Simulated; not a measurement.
# Tm3S6Na3, r2SCAN: a self-consistent calculation at fixed positions

Program: an electronic-structure code (development build), plane waves with its own PAW datasets. The cell is a slab in vacuum. It was generated, and needn't be a real material.

## Input

Lengths are in Å, energies in eV and positions fractional. Keys for the starting density, mixing and convergence are left out.

```yaml
crystal:
  lattice:
    - [3.947812, 0.0, 0.0]
    - [-2.151393, -6.999606, 0.0]
    - [0.0, 0.0, 26.24790869]
  atoms:
    - { symbol: Tm, position: [0.842272, 0.035774, 0.36159673] }
    - { symbol: Tm, position: [0.410116, 0.127433, 0.48327073] }
    - { symbol: Tm, position: [0.010752, 0.220812, 0.61542907] }
    - { symbol: S, position: [0.232098, 0.804718, 0.32383532] }
    - { symbol: S, position: [0.776193, 0.877175, 0.45391073] }
    - { symbol: S, position: [0.381832, 0.993659, 0.58480739] }
    - { symbol: S, position: [0.448899, 0.262798, 0.39601042] }
    - { symbol: S, position: [0.025726, 0.364687, 0.51635773] }
    - { symbol: S, position: [0.664356, 0.49128, 0.64314425] }
    - { symbol: Na, position: [0.116075, 0.589568, 0.41939177] }
    - { symbol: Na, position: [0.689961, 0.643633, 0.55393801] }
    - { symbol: Na, position: [0.302771, 0.77146, 0.67616468] }
kpoints:
  mp_grid: { grid: [5, 3, 1], shift: [0.5, 0.0, 0.0] }
magnetization:
  spin_polarized: false
scf:
  occupations: { method: fermi_dirac }
  lower_state_search: standard
hamiltonian:
  pseudopotentials: { kind: paw }
  xc: r2scan
efield:
  axis: 3
  dipole_correction: true
  amplitude: 0.101
basis:
  ecutwfc: 500
```

## Result

- Free energy: -48685.5833 eV per cell, -4057.1319 eV per atom (its zero depends on the PAW datasets)
- Energy extrapolated to zero smearing: -48685.1008 eV per cell
- Valence electrons: 132
- k-points at the start of the run: 8
- Spin: not polarised

Electrons near each atom are the smooth valence density's integral over a sphere (radii in Å: Tm 1.40, S 1.32, Na 1.40). The spheres may overlap, only waves up to 11 Å⁻¹ are summed, and the values aren't ionic charges.

| Atom | Electrons |
|---|---|
| Tm 1 | 20.80 |
| Tm 2 | 20.87 |
| Tm 3 | 20.79 |
| S 4 | 5.17 |
| S 5 | 5.38 |
| S 6 | 5.39 |
| S 7 | 5.44 |
| S 8 | 5.37 |
| S 9 | 5.30 |
| Na 10 | 8.19 |
| Na 11 | 8.26 |
| Na 12 | 8.18 |

Long-wave Fourier components of the smooth valence density, as its integral over the cell times exp(-iG·r), in electrons:

| h k l | d, Å | Re | Im |
|---|---|---|---|
| 0 0 1 | 26.248 | -103 | -0.49 |
| 0 0 2 | 13.124 | 37.2 | 0.81 |
| 0 0 3 | 8.749 | 17.7 | -1.22 |
| 0 1 0 | 7.000 | 29.1 | -21.8 |
| 0 1 1 | 6.763 | -17.5 | 5.66 |
| 0 1 -1 | 6.763 | -25.9 | 38.2 |
| 0 0 4 | 6.562 | -31.6 | 2.12 |
| 0 1 2 | 6.176 | -2.13 | 1.29 |
| 0 1 -2 | 6.176 | 12.8 | -38.1 |
| 0 1 3 | 5.466 | 15.2 | -2.30 |
| 0 1 -3 | 5.466 | -0.56 | 15.6 |
| 0 0 5 | 5.250 | 11.1 | -3.94 |
| 0 1 4 | 4.787 | -10.3 | 2.83 |
| 0 1 -4 | 4.787 | -4.35 | 13.1 |

This state isn't known to be the ground state.
